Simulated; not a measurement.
# Mn2S4Cs4, revPBE: a self-consistent calculation at fixed positions

Program: an electronic-structure code (development build), plane waves with its own PAW datasets. The cell is a slab in vacuum. It was generated, and needn't be a real material.

## Input

Lengths are in Å, energies in eV and positions fractional. Keys for the starting density, mixing and convergence are left out.

```yaml
crystal:
  lattice:
    - [8.438791, 0.0, 0.0]
    - [3.336199, -6.742387, 0.0]
    - [0.0, 0.0, 13.878492]
  atoms:
    - { symbol: Mn, position: [0.915551, 0.047878, 0.126747] }
    - { symbol: Mn, position: [0.701224, 0.15317, 0.307115] }
    - { symbol: S, position: [0.491443, 0.398656, 0.38085] }
    - { symbol: S, position: [0.142871, 0.75061, 0.059436] }
    - { symbol: S, position: [0.969176, 0.169586, 0.232614] }
    - { symbol: S, position: [0.650717, 0.967396, 0.174614] }
    - { symbol: Cs, position: [0.251799, 0.237324, 0.050214] }
    - { symbol: Cs, position: [0.397338, 0.959359, 0.340545] }
    - { symbol: Cs, position: [0.574675, 0.547183, 0.158163] }
    - { symbol: Cs, position: [0.086686, 0.646202, 0.275108] }
kpoints:
  mp_grid: { grid: [3, 3, 1], shift: [0.0, 0.0, 0.0] }
magnetization:
  spin_polarized: false
scf:
  occupations: { method: fermi_dirac }
  lower_state_search: "off"
hamiltonian:
  pseudopotentials: { kind: paw }
  xc: revpbe
basis:
  ecutwfc: 420
```

## Result

- Free energy: -34135.8178 eV per cell, -3413.5818 eV per atom (its zero depends on the PAW datasets)
- Energy extrapolated to zero smearing: -34135.5858 eV per cell
- Valence electrons: 90
- k-points at the start of the run: 5
- Spin: not polarised

Electrons near each atom are the smooth valence density's integral over a sphere (radii in Å: Mn 1.40, S 1.32, Cs 1.40). The spheres may overlap, only waves up to 11 Å⁻¹ are summed, and the values aren't ionic charges.

| Atom | Electrons |
|---|---|
| Mn 1 | 14.79 |
| Mn 2 | 14.34 |
| S 3 | 5.30 |
| S 4 | 5.22 |
| S 5 | 5.73 |
| S 6 | 5.24 |
| Cs 7 | 6.69 |
| Cs 8 | 6.71 |
| Cs 9 | 6.72 |
| Cs 10 | 6.72 |

Long-wave Fourier components of the smooth valence density, as its integral over the cell times exp(-iG·r), in electrons:

| h k l | d, Å | Re | Im |
|---|---|---|---|
| 0 0 1 | 13.879 | 16.3 | -66.5 |
| 1 0 0 | 7.564 | 1.80 | 9.32 |
| 0 0 2 | 6.939 | -21.5 | -10.6 |
| 0 1 0 | 6.742 | 20.9 | -14.2 |
| 1 1 0 | 6.729 | 22.9 | 16.7 |
| 1 0 1 | 6.641 | 28.4 | -3.96 |
| 1 0 -1 | 6.641 | 0.81 | -3.00 |
| 0 1 1 | 6.065 | -4.57 | -15.4 |
| 0 1 -1 | 6.065 | 17.1 | 18.3 |
| 1 1 1 | 6.055 | 17.5 | -20.0 |
| 1 1 -1 | 6.055 | -8.51 | 17.8 |
| 1 0 2 | 5.113 | 3.56 | -33.8 |
| 1 0 -2 | 5.113 | -1.52 | 0.32 |
| 0 1 2 | 4.836 | -2.96 | -2.20 |

This state isn't known to be the ground state.
